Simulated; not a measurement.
# Co2O6Y2, PBE +U: a self-consistent calculation at fixed positions

Program: an electronic-structure code (development build), plane waves with its own PAW datasets. The cell is a known structure type with other elements put in, at an estimated volume. It was generated, and needn't be a real material.

## Input

Lengths are in Å, energies in eV and positions fractional. Keys for the starting density, mixing and convergence are left out.

```yaml
crystal:
  lattice:
    - [3.81663082, 0.0, 0.0]
    - [0.0, 3.81663082, 0.0]
    - [0.0, 0.0, 7.63326164]
  atoms:
    - { symbol: Co, position: [0.0, 0.0, 0.0], spin: 4.0 }
    - { symbol: Co, position: [0.0, 0.0, 0.5], spin: 4.0 }
    - { symbol: O, position: [0.5, 0.0, 0.0] }
    - { symbol: O, position: [0.5, 0.0, 0.5] }
    - { symbol: O, position: [0.0, 0.5, 0.0] }
    - { symbol: O, position: [0.0, 0.5, 0.5] }
    - { symbol: O, position: [0.0, 0.0, 0.25] }
    - { symbol: O, position: [0.0, 0.0, 0.75] }
    - { symbol: "Y", position: [0.5, 0.5, 0.25] }
    - { symbol: "Y", position: [0.5, 0.5, 0.75] }
kpoints:
  mp_grid: { grid: [5, 5, 3], shift: [0.5, 0.5, 0.5] }
magnetization:
  spin_polarized: true
scf:
  occupations: { method: fermi_dirac }
hamiltonian:
  pseudopotentials: { kind: paw }
  xc: pbe
  hubbard:
    projectors: all-electron-ortho-atomic
    sites: [{ species: Co, l: d, u_eff: 4.59 }]
basis:
  ecutwfc: 420
```

## Result

- Free energy: -21355.1819 eV per cell, -2135.5182 eV per atom (its zero depends on the PAW datasets)
- Energy extrapolated to zero smearing: -21355.1714 eV per cell
- Valence electrons: 92
- k-points at the start of the run: 38 (the crystal's symmetry wasn't imposed)
- Spin: collinear
- Total spin moment of the cell: about 4.0 μB

Electrons near each atom are the smooth valence density's integral over a sphere (radii in Å: Co 1.39, O 0.95, Y 1.40). The spheres may overlap, only waves up to 11 Å⁻¹ are summed, and the values aren't ionic charges. The spin moments are the program's own, from other spheres that don't overlap.

| Atom | Electrons | Spin moment, μB |
|---|---|---|
| Co 1 | 17.80 | 1.97 |
| Co 2 | 17.80 | 1.97 |
| O 3 | 5.69 | -0.05 |
| O 4 | 5.69 | -0.05 |
| O 5 | 5.69 | -0.05 |
| O 6 | 5.69 | -0.05 |
| O 7 | 5.69 | -0.06 |
| O 8 | 5.69 | -0.06 |
| Y 9 | 8.60 | 0.01 |
| Y 10 | 8.60 | 0.01 |

Long-wave Fourier components of the smooth valence density, as the integral over the cell of the density times exp(-iG·r), in electrons:

| h k l | d, Å | Re | Im |
|---|---|---|---|
| 0 0 2 | 3.817 | 24.6 | 0.00 |
| 0 1 0 | 3.817 | 24.5 | 0.00 |
| 1 0 0 | 3.817 | 24.5 | 0.00 |
| 1 0 1 | 3.414 | 0.03 | 0.00 |
| 1 0 -1 | 3.414 | -0.03 | 0.00 |
| 0 1 2 | 2.699 | 24.1 | 0.00 |
| 0 1 -2 | 2.699 | 24.3 | 0.00 |
| 1 0 2 | 2.699 | 24.2 | 0.00 |
| 1 0 -2 | 2.699 | 24.2 | 0.00 |
| 1 1 0 | 2.699 | 24.2 | 0.00 |
| 1 -1 0 | 2.699 | 24.2 | 0.00 |
| 1 1 1 | 2.544 | -0.04 | 0.00 |
| 1 1 -1 | 2.544 | -0.07 | 0.00 |
| 1 -1 1 | 2.544 | 0.07 | 0.00 |

This state isn't known to be the ground state.
